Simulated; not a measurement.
# HoMo6Se8, BLYP: a self-consistent calculation at fixed positions

Program: an electronic-structure code (development build), plane waves with its own PAW datasets. The cell is a known structure type with other elements put in, at an estimated volume. It was generated, and needn't be a real material.

## Input

Lengths are in Å, energies in eV and positions fractional. Keys for the starting density, mixing and convergence are left out.

```yaml
crystal:
  lattice:
    - [4.687868, 2.706539, 3.892439]
    - [-4.687868, 2.706539, 3.892439]
    - [0.0, -5.413088, 3.892439]
  atoms:
    - { symbol: Ho, position: [0.0, 0.0, 0.0] }
    - { symbol: Mo, position: [0.42039, 0.22306, 0.56021] }
    - { symbol: Mo, position: [0.56021, 0.42039, 0.22306] }
    - { symbol: Mo, position: [0.22306, 0.56021, 0.42039] }
    - { symbol: Mo, position: [0.57961, 0.77694, 0.43979] }
    - { symbol: Mo, position: [0.43979, 0.57961, 0.77694] }
    - { symbol: Mo, position: [0.77694, 0.43979, 0.57961] }
    - { symbol: Se, position: [0.1274, 0.3688, 0.7536] }
    - { symbol: Se, position: [0.7536, 0.1274, 0.3688] }
    - { symbol: Se, position: [0.3688, 0.7536, 0.1274] }
    - { symbol: Se, position: [0.8726, 0.6312, 0.2464] }
    - { symbol: Se, position: [0.2464, 0.8726, 0.6312] }
    - { symbol: Se, position: [0.6312, 0.2464, 0.8726] }
    - { symbol: Se, position: [0.2377, 0.2377, 0.2377] }
    - { symbol: Se, position: [0.7623, 0.7623, 0.7623] }
kpoints:
  mp_grid: { grid: [3, 3, 3], shift: [0.0, 0.0, 0.0] }
magnetization:
  spin_polarized: false
scf:
  occupations: { method: fermi_dirac, width: 0.0115 }
  lower_state_search: "off"
hamiltonian:
  pseudopotentials: { kind: paw }
  xc: blyp
basis:
  ecutwfc: 420
```

## Result

- Free energy: -85003.9094 eV per cell, -5666.9273 eV per atom (its zero depends on the PAW datasets)
- Energy extrapolated to zero smearing: -85003.8954 eV per cell
- Valence electrons: 233
- k-points at the start of the run: 6
- Spin: not polarised

Electrons near each atom are the smooth valence density's integral over a sphere (radii in Å: Ho 1.40, Mo 1.40, Se 1.40). The spheres may overlap, only waves up to 11 Å⁻¹ are summed, and the values aren't ionic charges.

| Atom | Electrons |
|---|---|
| Ho 1 | 18.94 |
| Mo 2 | 12.93 |
| Mo 3 | 12.93 |
| Mo 4 | 12.93 |
| Mo 5 | 12.93 |
| Mo 6 | 12.93 |
| Mo 7 | 12.93 |
| Se 8 | 15.31 |
| Se 9 | 15.31 |
| Se 10 | 15.31 |
| Se 11 | 15.31 |
| Se 12 | 15.31 |
| Se 13 | 15.31 |
| Se 14 | 15.40 |
| Se 15 | 15.40 |

Long-wave Fourier components of the smooth valence density, as its integral over the cell times exp(-iG·r), in electrons:

| h k l | d, Å | Re | Im |
|---|---|---|---|
| 1 0 0 | 6.666 | -18.0 | 0.00 |
| 0 0 1 | 6.666 | -18.0 | 0.00 |
| 0 1 0 | 6.666 | -18.0 | 0.00 |
| 1 0 1 | 4.740 | 15.1 | 0.00 |
| 0 1 1 | 4.740 | 15.1 | 0.00 |
| 1 1 0 | 4.740 | 15.1 | 0.00 |
| 1 -1 0 | 4.688 | 16.0 | 0.00 |
| 0 1 -1 | 4.688 | 16.0 | 0.00 |
| 1 0 -1 | 4.688 | 16.0 | 0.00 |
| 1 1 1 | 3.892 | 26.3 | 0.00 |
| 1 -1 1 | 3.835 | 21.2 | 0.00 |
| 1 -1 -1 | 3.835 | 21.2 | 0.00 |
| 1 1 -1 | 3.835 | 21.2 | 0.00 |
| 2 0 0 | 3.333 | -28.7 | 0.00 |

This state isn't known to be the ground state.
